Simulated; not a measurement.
# Mg2In2, a composed functional: a self-consistent calculation at fixed positions

Program: an electronic-structure code (development build), plane waves with its own PAW datasets. The cell is strained, with displaced atoms. It was generated, and needn't be a real material.

## Input

Lengths are in Å, energies in eV and positions fractional. Keys for the starting density, mixing and convergence are left out.

```yaml
crystal:
  lattice:
    - [4.557252, -0.108156, 0.040605]
    - [-0.108156, 4.556827, -0.007231]
    - [0.038938, -0.006934, 4.390515]
  atoms:
    - { symbol: Mg, position: [0.002748, 0.485237, 0.51852] }
    - { symbol: Mg, position: [0.514454, 0.968568, 0.486132] }
    - { symbol: In, position: [0.935788, 0.955461, 0.005748] }
    - { symbol: In, position: [0.517313, 0.54584, 0.962489] }
kpoints:
  mp_grid: { grid: [4, 4, 4], shift: [0.5, 0.5, 0.0] }
magnetization:
  spin_polarized: false
scf:
  occupations: { method: methfessel_paxton, width: 0.0241 }
  lower_state_search: "off"
hamiltonian:
  pseudopotentials: { kind: paw }
  xc: { exchange: r2scan, correlation: pbesol }
basis:
  ecutwfc: 500
```

## Result

- Free energy: -15097.8668 eV per cell, -3774.4667 eV per atom (its zero depends on the PAW datasets)
- Energy extrapolated to zero smearing: -15097.8667 eV per cell
- Valence electrons: 46
- k-points at the start of the run: 32
- Spin: not polarised

Electrons near each atom are the smooth valence density's integral over a sphere (radii in Å: Mg 1.40, In 1.40). The spheres may overlap, only waves up to 11 Å⁻¹ are summed, and the values aren't ionic charges.

| Atom | Electrons |
|---|---|
| Mg 1 | 8.82 |
| Mg 2 | 8.87 |
| In 3 | 11.56 |
| In 4 | 11.57 |

Long-wave Fourier components of the smooth valence density, as the integral over the cell of the density times exp(-iG·r), in electrons:

| h k l | d, Å | Re | Im |
|---|---|---|---|
| 0 1 0 | 4.553 | -0.10 | 6.48 |
| 1 0 0 | 4.553 | -0.72 | 5.64 |
| 0 0 1 | 4.390 | 3.12 | 2.19 |
| 1 -1 0 | 3.299 | 1.91 | 5.44 |
| 1 0 1 | 3.188 | -0.40 | 2.78 |
| 0 1 -1 | 3.164 | 0.56 | 7.13 |
| 0 1 1 | 3.156 | 0.07 | 0.08 |
| 1 1 0 | 3.146 | -0.86 | 0.64 |
| 1 0 -1 | 3.133 | -0.37 | 3.99 |
| 1 -1 1 | 2.656 | 25.8 | 0.43 |
| 1 -1 -1 | 2.619 | 25.9 | -1.72 |
| 1 1 1 | 2.570 | 24.5 | 3.84 |
| 1 1 -1 | 2.544 | 22.8 | 1.81 |
| 0 2 0 | 2.276 | 21.2 | 3.44 |

This state isn't known to be the ground state.
